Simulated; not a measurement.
# C2Mg2, PBE: a self-consistent calculation at fixed positions

Program: an electronic-structure code (development build), plane waves with its own PAW datasets. The cell is a known structure type with other elements put in, at an estimated volume. It was generated, and needn't be a real material.

## Input

Lengths are in Å, energies in eV and positions fractional. Keys for the starting density, mixing and convergence are left out.

```yaml
crystal:
  lattice:
    - [4.146442, 0.0, 0.0]
    - [0.0, 5.014715, 0.0]
    - [0.025109, 0.0, 4.35901]
  atoms:
    - { symbol: C, position: [0.0, 0.182, 0.25] }
    - { symbol: C, position: [0.0, 0.818, 0.75] }
    - { symbol: Mg, position: [0.5, 0.68, 0.25] }
    - { symbol: Mg, position: [0.5, 0.32, 0.75] }
kpoints:
  mp_grid: { grid: [4, 4, 4], shift: [0.5, 0.0, 0.5] }
magnetization:
  spin_polarized: false
scf:
  occupations: { method: gaussian, width: 0.0283 }
  lower_state_search: "off"
hamiltonian:
  pseudopotentials: { kind: paw }
  xc: pbe
basis:
  ecutwfc: 420
```

## Result

- Free energy: -4339.0377 eV per cell, -1084.7594 eV per atom (its zero depends on the PAW datasets)
- Energy extrapolated to zero smearing: -4339.0377 eV per cell
- Valence electrons: 28
- k-points at the start of the run: 24
- Spin: not polarised

Electrons near each atom are the smooth valence density's integral over a sphere (radii in Å: C 1.06, Mg 1.40). The spheres may overlap, only waves up to 11 Å⁻¹ are summed, and the values aren't ionic charges.

| Atom | Electrons |
|---|---|
| C 1 | 2.99 |
| C 2 | 2.99 |
| Mg 3 | 8.60 |
| Mg 4 | 8.60 |

Long-wave Fourier components of the smooth valence density, as its integral over the cell times exp(-iG·r), in electrons:

| h k l | d, Å | Re | Im |
|---|---|---|---|
| 0 1 0 | 5.015 | -4.47 | 0.00 |
| 1 0 0 | 4.146 | -9.90 | 0.00 |
| 0 1 1 | 3.290 | 8.57 | 0.00 |
| 0 1 -1 | 3.290 | -8.57 | 0.00 |
| 1 1 0 | 3.196 | 8.14 | 0.00 |
| 1 -1 0 | 3.196 | 8.14 | 0.00 |
| 1 1 1 | 2.583 | -15.0 | 0.00 |
| 1 -1 1 | 2.583 | 15.0 | 0.00 |
| 1 1 -1 | 2.572 | 15.0 | 0.00 |
| 1 -1 -1 | 2.572 | -15.0 | 0.00 |
| 0 2 0 | 2.507 | -10.5 | 0.00 |
| 0 0 2 | 2.179 | -14.6 | 0.00 |
| 0 2 1 | 2.173 | -11.1 | 0.00 |
| 0 2 -1 | 2.173 | 11.1 | 0.00 |

This state isn't known to be the ground state.
